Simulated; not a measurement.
# Ru4Te8, PBE: a self-consistent calculation at fixed positions

Program: an electronic-structure code (development build), plane waves with its own PAW datasets. The cell is a slab in vacuum. It was generated, and needn't be a real material.

## Input

Lengths are in Å, energies in eV and positions fractional. Keys for the starting density, mixing and convergence are left out.

```yaml
crystal:
  lattice:
    - [8.468462, 0.0, 0.0]
    - [0.0257, -4.068437, 0.0]
    - [0.0, 0.0, 16.460173]
  atoms:
    - { symbol: Ru, position: [0.293425, 0.027548, 0.173208] }
    - { symbol: Ru, position: [0.712417, 0.018125, 0.438545] }
    - { symbol: Ru, position: [0.811305, 0.533043, 0.181849] }
    - { symbol: Ru, position: [0.207291, 0.575223, 0.425398] }
    - { symbol: Te, position: [0.751909, 0.043688, 0.073234] }
    - { symbol: Te, position: [0.167989, 0.997839, 0.343298] }
    - { symbol: Te, position: [0.393032, 0.987809, 0.029235] }
    - { symbol: Te, position: [0.848808, 0.025443, 0.287407] }
    - { symbol: Te, position: [0.091295, 0.531006, 0.162705] }
    - { symbol: Te, position: [0.532148, 0.461489, 0.394031] }
    - { symbol: Te, position: [0.481073, 0.495835, 0.21792] }
    - { symbol: Te, position: [0.89847, 0.491336, 0.473367] }
kpoints:
  mp_grid: { grid: [2, 5, 1], shift: [0.5, 0.5, 0.0] }
magnetization:
  spin_polarized: false
scf:
  occupations: { method: fermi_dirac }
  lower_state_search: "off"
hamiltonian:
  pseudopotentials: { kind: paw }
  xc: pbe
basis:
  ecutwfc: 420
```

## Result

- Free energy: -79351.8234 eV per cell, -6612.6520 eV per atom (its zero depends on the PAW datasets)
- Energy extrapolated to zero smearing: -79351.7050 eV per cell
- Valence electrons: 192
- k-points at the start of the run: 5
- Spin: not polarised

Electrons near each atom are the smooth valence density's integral over a sphere (radii in Å: Ru 1.40, Te 1.40). The spheres may overlap, only waves up to 11 Å⁻¹ are summed, and the values aren't ionic charges.

| Atom | Electrons |
|---|---|
| Ru 1 | 15.22 |
| Ru 2 | 15.18 |
| Ru 3 | 15.26 |
| Ru 4 | 15.29 |
| Te 5 | 14.00 |
| Te 6 | 14.38 |
| Te 7 | 13.99 |
| Te 8 | 14.12 |
| Te 9 | 14.24 |
| Te 10 | 14.17 |
| Te 11 | 14.09 |
| Te 12 | 14.14 |

Long-wave Fourier components of the smooth valence density, as its integral over the cell times exp(-iG·r), in electrons:

| h k l | d, Å | Re | Im |
|---|---|---|---|
| 0 0 1 | 16.460 | -14.1 | -120 |
| 1 0 0 | 8.468 | 1.70 | 6.35 |
| 0 0 2 | 8.230 | 2.23 | 2.38 |
| 1 0 1 | 7.530 | -14.2 | -11.9 |
| 1 0 -1 | 7.530 | -13.0 | -4.83 |
| 1 0 2 | 5.902 | -5.24 | 8.27 |
| 1 0 -2 | 5.902 | -7.77 | 10.1 |
| 0 0 3 | 5.487 | -25.6 | -41.4 |
| 1 0 3 | 4.605 | -12.9 | -3.33 |
| 1 0 -3 | 4.605 | -17.6 | -13.3 |
| 2 0 0 | 4.234 | -29.1 | 14.8 |
| 0 0 4 | 4.115 | -5.22 | 40.7 |
| 2 0 1 | 4.101 | 5.63 | 35.8 |
| 2 0 -1 | 4.101 | -5.58 | 2.22 |

This state isn't known to be the ground state.
